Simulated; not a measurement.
# Pb2Fe4O8, a composed functional +U: a self-consistent calculation at fixed positions

Program: an electronic-structure code (development build), plane waves with its own PAW datasets. The cell is a known structure type with other elements put in, at an estimated volume, with no exact symmetry. It was generated, and needn't be a real material.

## Input

Lengths are in Å, energies in eV and positions fractional. Keys for the starting density, mixing and convergence are left out.

```yaml
crystal:
  lattice:
    - [2.80546256, 0.0, 4.40978177]
    - [0.0, 8.39338437, 0.0]
    - [-2.42229207, 0.0, 4.40978177]
  atoms:
    - { symbol: Pb, position: [0.9401, 0.75, 0.0297] }
    - { symbol: Pb, position: [0.0598, 0.25, 0.9698] }
    - { symbol: Fe, position: [0.6547, 0.9454, 0.6402] }
    - { symbol: Fe, position: [0.3417, 0.0537, 0.2965] }
    - { symbol: Fe, position: [0.3425, 0.4456, 0.2966] }
    - { symbol: Fe, position: [0.656, 0.5538, 0.6385] }
    - { symbol: O, position: [0.6183, 0.9432, 0.0032] }
    - { symbol: O, position: [0.6196, 0.5554, 0.0022] }
    - { symbol: O, position: [0.9988, 0.0001, 0.3593] }
    - { symbol: O, position: [0.9995, 0.4988, 0.3591] }
    - { symbol: O, position: [0.3812, 0.0561, 0.6219] }
    - { symbol: O, position: [0.3892, 0.4425, 0.6146] }
    - { symbol: O, position: [0.3705, 0.2505, 0.1625] }
    - { symbol: O, position: [0.631, 0.7502, 0.5313] }
kpoints:
  mp_grid: { grid: [4, 2, 4], shift: [0.0, 0.5, 0.0] }
magnetization:
  spin_polarized: false
scf:
  occupations: { method: fermi_dirac }
  lower_state_search: "off"
hamiltonian:
  pseudopotentials: { kind: paw }
  xc: { exchange: slater, correlation: lyp }
  hubbard:
    projectors: all-electron-ortho-atomic
    sites: [{ species: Fe, l: d, u: 2.67, j: 0.5 }]
basis:
  ecutwfc: 420
```

## Result

- Free energy: -44921.2732 eV per cell, -3208.6624 eV per atom (its zero depends on the PAW datasets)
- Energy extrapolated to zero smearing: -44921.1097 eV per cell
- Valence electrons: 140
- k-points at the start of the run: 16
- Spin: not polarised

Electrons near each atom are the smooth valence density's integral over a sphere (radii in Å: Pb 1.40, Fe 1.40, O 0.95). The spheres may overlap, only waves up to 11 Å⁻¹ are summed, and the values aren't ionic charges.

| Atom | Electrons |
|---|---|
| Pb 1 | 11.91 |
| Pb 2 | 11.90 |
| Fe 3 | 17.86 |
| Fe 4 | 17.81 |
| Fe 5 | 17.89 |
| Fe 6 | 17.88 |
| O 7 | 5.72 |
| O 8 | 5.71 |
| O 9 | 5.71 |
| O 10 | 5.72 |
| O 11 | 5.72 |
| O 12 | 5.74 |
| O 13 | 5.73 |
| O 14 | 5.73 |

Eigenvalues of the Hubbard occupation matrices (for one spin):

- Fe 3 3d: 0.45 0.49 0.54 0.88 0.90
- Fe 4 3d: 0.45 0.48 0.54 0.88 0.90
- Fe 5 3d: 0.45 0.49 0.54 0.88 0.90
- Fe 6 3d: 0.45 0.49 0.53 0.88 0.90

Long-wave Fourier components of the smooth valence density, as its integral over the cell times exp(-iG·r), in electrons:

| h k l | d, Å | Re | Im |
|---|---|---|---|
| 0 1 0 | 8.393 | -0.01 | -0.07 |
| 1 0 0 | 4.582 | -23.3 | 0.07 |
| 0 0 1 | 4.411 | -11.4 | -9.64 |
| 1 0 1 | 4.410 | -11.0 | -9.66 |
| 0 2 0 | 4.197 | 37.0 | 0.45 |
| 1 1 0 | 4.022 | -33.3 | -0.36 |
| 1 -1 0 | 4.022 | 33.5 | -0.28 |
| 0 1 1 | 3.905 | -14.0 | -4.27 |
| 0 1 -1 | 3.905 | 14.4 | -4.69 |
| 1 1 1 | 3.904 | 14.1 | 4.66 |
| 1 -1 1 | 3.904 | -14.2 | -4.69 |
| 1 2 0 | 3.095 | -29.0 | -0.34 |
| 1 -2 0 | 3.095 | -28.9 | 0.34 |
| 0 2 1 | 3.040 | -32.9 | -3.04 |

This state isn't known to be the ground state.
